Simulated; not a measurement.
# Si3N2, r2SCAN: a self-consistent calculation at fixed positions

Program: an electronic-structure code (development build), plane waves with its own PAW datasets. The cell is a crystal's, with a point defect. It was generated, and needn't be a real material.

## Input

Lengths are in Å, energies in eV and positions fractional. Keys for the starting density, mixing and convergence are left out.

```yaml
crystal:
  lattice:
    - [-0.075018, 3.510181, 0.02838]
    - [3.501692, -0.075018, 0.045921]
    - [1.636876, 1.670328, -5.633796]
  atoms:
    - { symbol: Si, position: [0.441493, 0.433752, 0.174281] }
    - { symbol: Si, position: [0.356617, 0.857526, 0.362139] }
    - { symbol: Si, position: [0.616543, 0.576899, 0.828028] }
    - { symbol: "N", position: [0.005406, 0.961631, 0.040952] }
    - { symbol: "N", position: [0.724006, 0.260689, 0.47939] }
kpoints:
  mp_grid: { grid: [5, 5, 3], shift: [0.5, 0.5, 0.0] }
magnetization:
  spin_polarized: false
scf:
  occupations: { method: fermi_dirac, width: 0.0205 }
  lower_state_search: "off"
hamiltonian:
  pseudopotentials: { kind: paw }
  xc: r2scan
basis:
  ecutwfc: 500
```

## Result

- Free energy: -2675.6899 eV per cell, -535.1380 eV per atom (its zero depends on the PAW datasets)
- Energy extrapolated to zero smearing: -2675.6887 eV per cell
- Valence electrons: 22
- k-points at the start of the run: 38
- Spin: not polarised

Electrons near each atom are the smooth valence density's integral over a sphere (radii in Å: Si 1.40, N 1.02). The spheres may overlap, only waves up to 11 Å⁻¹ are summed, and the values aren't ionic charges.

| Atom | Electrons |
|---|---|
| Si 1 | 4.22 |
| Si 2 | 3.65 |
| Si 3 | 3.10 |
| N 4 | 4.44 |
| N 5 | 4.47 |

Long-wave Fourier components of the smooth valence density, as its integral over the cell times exp(-iG·r), in electrons:

| h k l | d, Å | Re | Im |
|---|---|---|---|
| 0 0 1 | 5.669 | 0.72 | -3.90 |
| 0 1 0 | 3.369 | 1.71 | -1.77 |
| 1 0 0 | 3.367 | -0.14 | 2.68 |
| 1 0 1 | 3.334 | 1.92 | -2.61 |
| 0 1 1 | 3.318 | 1.56 | 2.49 |
| 0 0 2 | 2.834 | 4.74 | 0.01 |
| 0 1 -1 | 2.603 | 2.38 | 4.25 |
| 1 0 -1 | 2.593 | 3.57 | -2.50 |
| 1 0 2 | 2.549 | 1.86 | 1.12 |
| 0 1 2 | 2.533 | 2.74 | -3.35 |
| 1 -1 0 | 2.532 | 0.65 | -1.61 |
| 1 1 1 | 2.425 | 0.68 | -0.76 |
| 1 -1 1 | 2.318 | 5.12 | -0.24 |
| 1 -1 -1 | 2.306 | 5.44 | -0.10 |

This state isn't known to be the ground state.
